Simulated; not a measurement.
# InNHo3, a composed functional: a self-consistent calculation at fixed positions

Program: an electronic-structure code (development build), plane waves with its own PAW datasets. The cell is strained, with displaced atoms. It was generated, and needn't be a real material.

## Input

Lengths are in Å, energies in eV and positions fractional. Keys for the starting density, mixing and convergence are left out.

```yaml
crystal:
  lattice:
    - [4.454683, 0.003089, 0.011795]
    - [0.003089, 4.673292, -0.047351]
    - [0.011795, -0.047351, 4.794538]
  atoms:
    - { symbol: In, position: [0.008326, 0.993448, 0.012317] }
    - { symbol: "N", position: [0.50567, 0.503233, 0.501713] }
    - { symbol: Ho, position: [0.49628, 0.497267, 0.995397] }
    - { symbol: Ho, position: [0.011095, 0.493438, 0.499859] }
    - { symbol: Ho, position: [0.51232, 0.003423, 0.511486] }
kpoints:
  mp_grid: { grid: [4, 4, 4], shift: [0.0, 0.0, 0.0] }
magnetization:
  spin_polarized: false
scf:
  occupations: { method: fermi_dirac }
hamiltonian:
  pseudopotentials: { kind: paw }
  xc: { exchange: r2scan, correlation: pbe }
basis:
  ecutwfc: 500
```

## Result

- Free energy: -39979.5392 eV per cell, -7995.9078 eV per atom (its zero depends on the PAW datasets)
- Energy extrapolated to zero smearing: -39979.0458 eV per cell
- Valence electrons: 81
- k-points at the start of the run: 36
- Spin: not polarised

Electrons near each atom are the smooth valence density's integral over a sphere (radii in Å: In 1.40, N 1.02, Ho 1.40). The spheres may overlap, only waves up to 11 Å⁻¹ are summed, and the values aren't ionic charges.

| Atom | Electrons |
|---|---|
| In 1 | 11.68 |
| N 2 | 5.05 |
| Ho 3 | 19.03 |
| Ho 4 | 19.17 |
| Ho 5 | 19.06 |

Long-wave Fourier components of the smooth valence density, as the integral over the cell of the density times exp(-iG·r), in electrons:

| h k l | d, Å | Re | Im |
|---|---|---|---|
| 0 0 1 | 4.794 | -11.2 | 0.97 |
| 0 1 0 | 4.673 | -11.1 | -0.85 |
| 1 0 0 | 4.455 | -11.0 | -0.64 |
| 0 1 -1 | 3.380 | -2.35 | 0.99 |
| 0 1 1 | 3.313 | -2.27 | 0.86 |
| 1 0 1 | 3.272 | -2.52 | -3.12 |
| 1 0 -1 | 3.255 | -2.31 | 1.13 |
| 1 1 0 | 3.227 | -2.30 | 2.08 |
| 1 -1 0 | 3.222 | -2.29 | 1.63 |
| 1 -1 1 | 2.696 | 40.8 | -3.60 |
| 1 1 -1 | 2.689 | 41.0 | 0.03 |
| 1 1 1 | 2.664 | 40.5 | -1.97 |
| 1 -1 -1 | 2.653 | 40.5 | -1.55 |
| 0 0 2 | 2.397 | 42.6 | -1.94 |

This state isn't known to be the ground state. Spin polarisation was switched off, and a magnetic state may lie much lower.
